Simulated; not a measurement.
# Ce4Pd4Pb2, PBE +U: a self-consistent calculation at fixed positions

Program: an electronic-structure code (development build), plane waves with its own PAW datasets. The cell matches entry 1532871 of the Crystallography Open Database, at 1.019 times its volume per atom.

## Input

Lengths are in Å, energies in eV and positions fractional. Keys for the starting density, mixing and convergence are left out.

```yaml
crystal:
  lattice:
    - [7.96169276, 0.0, 0.0]
    - [0.0, 7.96169276, 0.0]
    - [0.0, 0.0, 3.89137898]
  atoms:
    - { symbol: Ce, position: [0.1773, 0.6773, 0.5], spin: 1.0 }
    - { symbol: Ce, position: [0.3227, 0.1773, 0.5], spin: 1.0 }
    - { symbol: Ce, position: [0.8227, 0.3227, 0.5], spin: 1.0 }
    - { symbol: Ce, position: [0.6773, 0.8227, 0.5], spin: 1.0 }
    - { symbol: Pd, position: [0.376, 0.876, 0.0], spin: 1.0 }
    - { symbol: Pd, position: [0.124, 0.376, 0.0], spin: 1.0 }
    - { symbol: Pd, position: [0.624, 0.124, 0.0], spin: 1.0 }
    - { symbol: Pd, position: [0.876, 0.624, 0.0], spin: 1.0 }
    - { symbol: Pb, position: [0.0, 0.0, 0.0] }
    - { symbol: Pb, position: [0.5, 0.5, 0.0] }
kpoints:
  mp_grid: { grid: [3, 3, 5], shift: [0.5, 0.5, 0.5] }
magnetization:
  spin_polarized: true
scf:
  occupations: { method: fermi_dirac }
hamiltonian:
  pseudopotentials: { kind: paw }
  xc: pbe
  hubbard:
    projectors: all-electron-ortho-atomic
    sites: [{ species: Ce, l: f, u_eff: 2.53 }]
basis:
  ecutwfc: 420
```

## Result

- Free energy: -78012.1721 eV per cell, -7801.2172 eV per atom (its zero depends on the PAW datasets)
- Energy extrapolated to zero smearing: -78012.0808 eV per cell
- Valence electrons: 148
- k-points at the start of the run: 23 (the crystal's symmetry wasn't imposed)
- Spin: collinear
- Total spin moment of the cell: about 4.2 μB

Electrons near each atom are the smooth valence density's integral over a sphere (radii in Å: Ce 1.40, Pd 1.40, Pb 1.40). The spheres may overlap, only waves up to 11 Å⁻¹ are summed, and the values aren't ionic charges. The spin moments are the program's own, from other spheres that don't overlap.

| Atom | Electrons | Spin moment, μB |
|---|---|---|
| Ce 1 | 9.33 | 0.99 |
| Ce 2 | 9.33 | 0.99 |
| Ce 3 | 9.33 | 0.99 |
| Ce 4 | 9.33 | 0.99 |
| Pd 5 | 17.34 | -0.01 |
| Pd 6 | 17.34 | -0.01 |
| Pd 7 | 17.34 | -0.01 |
| Pd 8 | 17.34 | -0.01 |
| Pb 9 | 12.08 | 0.00 |
| Pb 10 | 12.08 | 0.00 |

Long-wave Fourier components of the smooth valence density, as its integral over the cell times exp(-iG·r), in electrons:

| h k l | d, Å | Re | Im |
|---|---|---|---|
| 1 1 0 | 5.630 | -16.0 | 0.00 |
| 1 -1 0 | 5.630 | -16.0 | 0.00 |
| 0 2 0 | 3.981 | 3.48 | 0.00 |
| 2 0 0 | 3.981 | 3.48 | 0.00 |
| 0 0 1 | 3.891 | 48.1 | 0.00 |
| 1 2 0 | 3.561 | 20.2 | 0.00 |
| 1 -2 0 | 3.561 | -20.2 | 0.00 |
| 2 1 0 | 3.561 | -20.2 | 0.00 |
| 2 -1 0 | 3.561 | 20.2 | 0.00 |
| 1 1 1 | 3.201 | -4.86 | 0.00 |
| 1 1 -1 | 3.201 | -4.86 | 0.00 |
| 1 -1 1 | 3.201 | -4.86 | 0.00 |
| 1 -1 -1 | 3.201 | -4.86 | 0.00 |
| 2 2 0 | 2.815 | 20.1 | 0.00 |

This state isn't known to be the ground state. An open f shell has many self-consistent states, and a run often ends in a higher one.
